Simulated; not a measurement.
# Cl2H2Ca2W3Ir3Si3, PBE: a self-consistent calculation at fixed positions

Program: an electronic-structure code (development build), plane waves with its own PAW datasets. The cell is a stack of two films. It was generated, and needn't be a real material.

## Input

Lengths are in Å, energies in eV and positions fractional. Keys for the starting density, mixing and convergence are left out.

```yaml
crystal:
  lattice:
    - [7.334552, 0.275007, -0.238895]
    - [0.14268, 3.659361, -0.068837]
    - [-0.310735, -0.17258, 9.246031]
  atoms:
    - { symbol: Cl, position: [0.744805, 0.435589, 0.110161] }
    - { symbol: Cl, position: [0.378316, 0.961989, 0.188877] }
    - { symbol: H, position: [0.989363, 0.969605, 0.235139] }
    - { symbol: H, position: [0.089784, 0.445607, 0.037544] }
    - { symbol: Ca, position: [0.130405, 0.45939, 0.313728] }
    - { symbol: Ca, position: [0.740685, 0.944305, 0.367263] }
    - { symbol: W, position: [0.358584, 0.854242, 0.701714] }
    - { symbol: W, position: [0.886172, 0.831072, 0.643673] }
    - { symbol: W, position: [0.781299, 0.850132, 0.937699] }
    - { symbol: Ir, position: [0.562887, 0.343304, 0.514699] }
    - { symbol: Ir, position: [0.047995, 0.332437, 0.807522] }
    - { symbol: Ir, position: [0.422946, 0.350533, 0.932128] }
    - { symbol: Si, position: [0.173702, 0.329145, 0.572441] }
    - { symbol: Si, position: [0.666053, 0.337322, 0.745006] }
    - { symbol: Si, position: [0.17932, 0.839001, 0.921127] }
kpoints:
  mp_grid: { grid: [3, 5, 2], shift: [0.0, 0.0, 0.5] }
magnetization:
  spin_polarized: false
scf:
  occupations: { method: fermi_dirac }
  lower_state_search: "off"
hamiltonian:
  pseudopotentials: { kind: paw }
  xc: pbe
basis:
  ecutwfc: 420
```

## Result

- Free energy: -74688.0973 eV per cell, -4979.2065 eV per atom (its zero depends on the PAW datasets)
- Energy extrapolated to zero smearing: -74687.9226 eV per cell
- Valence electrons: 141
- k-points at the start of the run: 15
- Spin: not polarised

Electrons near each atom are the smooth valence density's integral over a sphere (radii in Å: Cl 1.28, H 0.66, Ca 1.40, W 1.40, Ir 1.40, Si 1.40). The spheres may overlap, only waves up to 11 Å⁻¹ are summed, and the values aren't ionic charges.

| Atom | Electrons |
|---|---|
| Cl 1 | 6.40 |
| Cl 2 | 6.22 |
| H 3 | 0.67 |
| H 4 | 0.55 |
| Ca 5 | 8.61 |
| Ca 6 | 8.91 |
| W 7 | 12.34 |
| W 8 | 12.40 |
| W 9 | 12.32 |
| Ir 10 | 16.09 |
| Ir 11 | 16.46 |
| Ir 12 | 15.93 |
| Si 13 | 3.74 |
| Si 14 | 4.03 |
| Si 15 | 4.08 |

Long-wave Fourier components of the smooth valence density, as its integral over the cell times exp(-iG·r), in electrons:

| h k l | d, Å | Re | Im |
|---|---|---|---|
| 0 0 1 | 9.227 | 2.75 | 30.6 |
| 1 0 0 | 7.307 | -5.46 | 5.62 |
| 1 0 -1 | 5.915 | -2.31 | -10.7 |
| 1 0 1 | 5.558 | 7.44 | -0.72 |
| 0 0 2 | 4.614 | -0.14 | 11.4 |
| 1 0 -2 | 4.019 | -24.1 | 12.4 |
| 1 0 2 | 3.793 | -19.5 | 20.7 |
| 2 0 0 | 3.653 | 3.00 | 7.63 |
| 0 1 0 | 3.650 | -4.73 | -9.16 |
| 2 0 -1 | 3.474 | 8.63 | 0.33 |
| 0 1 -1 | 3.434 | -3.98 | -2.05 |
| 1 1 0 | 3.367 | -9.24 | 17.7 |
| 0 1 1 | 3.355 | -3.05 | -2.24 |
| 2 0 1 | 3.325 | -16.9 | 25.9 |

This state isn't known to be the ground state.
